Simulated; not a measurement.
# O2LiCr, r2SCAN +U with spin-orbit coupling: a self-consistent calculation at fixed positions

Program: an electronic-structure code (development build), plane waves with its own PAW datasets. The cell is strained, with displaced atoms. It was generated, and needn't be a real material.

## Input

Lengths are in Å, energies in eV and positions fractional. Keys for the starting density, mixing and convergence are left out.

```yaml
crystal:
  lattice:
    - [2.89597, 0.005117, -0.05809]
    - [-1.443554, 2.458855, 0.063071]
    - [-0.099278, -1.57579, 4.856655]
  atoms:
    - { symbol: O, position: [0.243949, 0.472143, 0.721779] }
    - { symbol: O, position: [0.758336, 0.488202, 0.291858] }
    - { symbol: Li, position: [0.013308, 0.008396, 0.998245] }
    - { symbol: Cr, position: [0.504518, 0.009791, 0.49533], spin: 3, spin_axis: [-0.01944, -0.30856, 0.95101] }
kpoints:
  mp_grid: { grid: [7, 8, 4], shift: [0.5, 0.5, 0.0] }
magnetization:
  noncollinear: true
  spin_orbit: true
scf:
  occupations: { method: gaussian, width: 0.0197 }
hamiltonian:
  pseudopotentials: { kind: paw_fr }
  xc: r2scan
  hubbard:
    projectors: all-electron-ortho-atomic
    sites: [{ species: Cr, l: d, u_eff: 3.56 }]
basis:
  ecutwfc: 500
```

## Result

- Free energy: -4726.0786 eV per cell, -1181.5196 eV per atom (its zero depends on the PAW datasets)
- Energy extrapolated to zero smearing: -4726.0786 eV per cell
- Valence electrons: 29
- k-points at the start of the run: 224
- Spin: spinor wavefunctions
- Total spin moment of the cell: about (-0.1, -0.9, 2.9) μB

Electrons near each atom are the smooth valence density's integral over a sphere (radii in Å: O 0.95, Li 1.40, Cr 1.40). The spheres may overlap, only waves up to 11 Å⁻¹ are summed, and the values aren't ionic charges. The spin moments are the program's own, under a smooth weight round each atom that overlaps its neighbours', so an atom can show some of a neighbour's spin and they needn't add up to the total.

| Atom | Electrons | Spin moment (x, y, z), μB |
|---|---|---|
| O 1 | 5.83 | -0.01, -0.11, 0.35 |
| O 2 | 5.90 | -0.01, -0.15, 0.48 |
| Li 3 | 3.20 | 0.00, -0.01, 0.02 |
| Cr 4 | 14.53 | -0.05, -0.82, 2.52 |

Eigenvalues of the Hubbard occupation matrices (spin and orbital together):

- Cr 4 3d: 0.08 0.09 0.10 0.22 0.25 0.30 0.32 0.99 0.99 0.99

Long-wave Fourier components of the smooth valence density, as the integral over the cell of the density times exp(-iG·r), in electrons:

| h k l | d, Å | Re | Im |
|---|---|---|---|
| 0 0 1 | 4.875 | -11.6 | -0.18 |
| 1 -1 0 | 2.474 | -6.37 | -0.33 |
| 1 0 0 | 2.455 | -6.03 | 0.09 |
| 0 0 2 | 2.438 | 2.68 | 1.12 |
| 0 1 -1 | 2.416 | -4.95 | 0.80 |
| 1 0 -1 | 2.380 | 2.01 | -0.89 |
| 0 1 0 | 2.352 | 1.97 | -1.51 |
| 1 -1 1 | 2.323 | 2.19 | 1.72 |
| 1 -1 -1 | 2.106 | 15.0 | -0.61 |
| 1 0 1 | 2.044 | 14.4 | -0.41 |
| 0 1 -2 | 2.016 | 13.7 | 0.30 |
| 1 0 -2 | 1.920 | -2.66 | 0.56 |
| 0 1 1 | 1.909 | -3.34 | 0.29 |
| 1 -1 2 | 1.853 | -2.37 | -1.06 |

This state isn't known to be the ground state.
